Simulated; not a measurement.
# Cu2O8W2, PBE +U: a self-consistent calculation at fixed positions

Program: an electronic-structure code (development build), plane waves with its own PAW datasets. The cell is a known structure type with other elements put in, at an estimated volume. It was generated, and needn't be a real material.

## Input

Lengths are in Å, energies in eV and positions fractional. Keys for the starting density, mixing and convergence are left out.

```yaml
crystal:
  lattice:
    - [4.6430409, 0.0, 0.0]
    - [0.0, 5.71455888, 0.0]
    - [-0.0025945, 0.0, 4.95357309]
  atoms:
    - { symbol: Cu, position: [0.5, 0.6616, 0.25] }
    - { symbol: Cu, position: [0.5, 0.3384, 0.75] }
    - { symbol: O, position: [0.2241, 0.1105, 0.9204] }
    - { symbol: O, position: [0.7759, 0.1105, 0.5796] }
    - { symbol: O, position: [0.7759, 0.8895, 0.0796] }
    - { symbol: O, position: [0.2241, 0.8895, 0.4204] }
    - { symbol: O, position: [0.2644, 0.3772, 0.3953] }
    - { symbol: O, position: [0.7356, 0.3772, 0.1047] }
    - { symbol: O, position: [0.7356, 0.6228, 0.6047] }
    - { symbol: O, position: [0.2644, 0.6228, 0.8953] }
    - { symbol: W, position: [0.0, 0.1786, 0.25] }
    - { symbol: W, position: [0.0, 0.8214, 0.75] }
kpoints:
  mp_grid: { grid: [4, 3, 4], shift: [0.0, 0.5, 0.0] }
magnetization:
  spin_polarized: true
scf:
  occupations: { method: methfessel_paxton, width: 0.0857 }
hamiltonian:
  pseudopotentials: { kind: paw }
  xc: pbe
  hubbard:
    projectors: all-electron-ortho-atomic
    sites:
      - { species: Cu, l: d, u_eff: 4.78 }
      - { species: W, l: d, u_eff: 1.4 }
total_charge: -2
basis:
  ecutwfc: 420
```

## Result

- Free energy: -38531.3535 eV per cell, -3210.9461 eV per atom (its zero depends on the PAW datasets)
- Energy extrapolated to zero smearing: -38531.3535 eV per cell
- Valence electrons: 116
- k-points at the start of the run: 20
- Spin: collinear, with every site's spin moment under 0.01 μB

Electrons near each atom are the smooth valence density's integral over a sphere (radii in Å: Cu 1.40, O 0.95, W 1.40). The spheres may overlap, only waves up to 11 Å⁻¹ are summed, and the values aren't ionic charges.

| Atom | Electrons |
|---|---|
| Cu 1 | 19.08 |
| Cu 2 | 19.08 |
| O 3 | 5.80 |
| O 4 | 5.80 |
| O 5 | 5.80 |
| O 6 | 5.80 |
| O 7 | 5.81 |
| O 8 | 5.81 |
| O 9 | 5.81 |
| O 10 | 5.81 |
| W 11 | 13.50 |
| W 12 | 13.50 |

Long-wave Fourier components of the smooth valence density, as its integral over the cell times exp(-iG·r), in electrons:

| h k l | d, Å | Re | Im |
|---|---|---|---|
| 0 1 0 | 5.715 | -7.49 | 0.00 |
| 1 0 0 | 4.643 | -11.8 | 0.00 |
| 0 1 1 | 3.743 | 8.78 | 0.00 |
| 0 1 -1 | 3.743 | -8.78 | 0.00 |
| 1 1 0 | 3.603 | 27.6 | 0.00 |
| 1 -1 0 | 3.603 | 27.6 | 0.00 |
| 1 1 -1 | 2.915 | 35.4 | 0.00 |
| 1 -1 -1 | 2.915 | -35.4 | 0.00 |
| 1 1 1 | 2.913 | -35.5 | 0.00 |
| 1 -1 1 | 2.913 | 35.5 | 0.00 |
| 0 2 0 | 2.857 | -17.6 | 0.00 |
| 0 0 2 | 2.477 | -25.6 | 0.00 |
| 0 2 1 | 2.475 | -15.9 | 0.00 |
| 0 2 -1 | 2.475 | 15.9 | 0.00 |

This state isn't known to be the ground state.
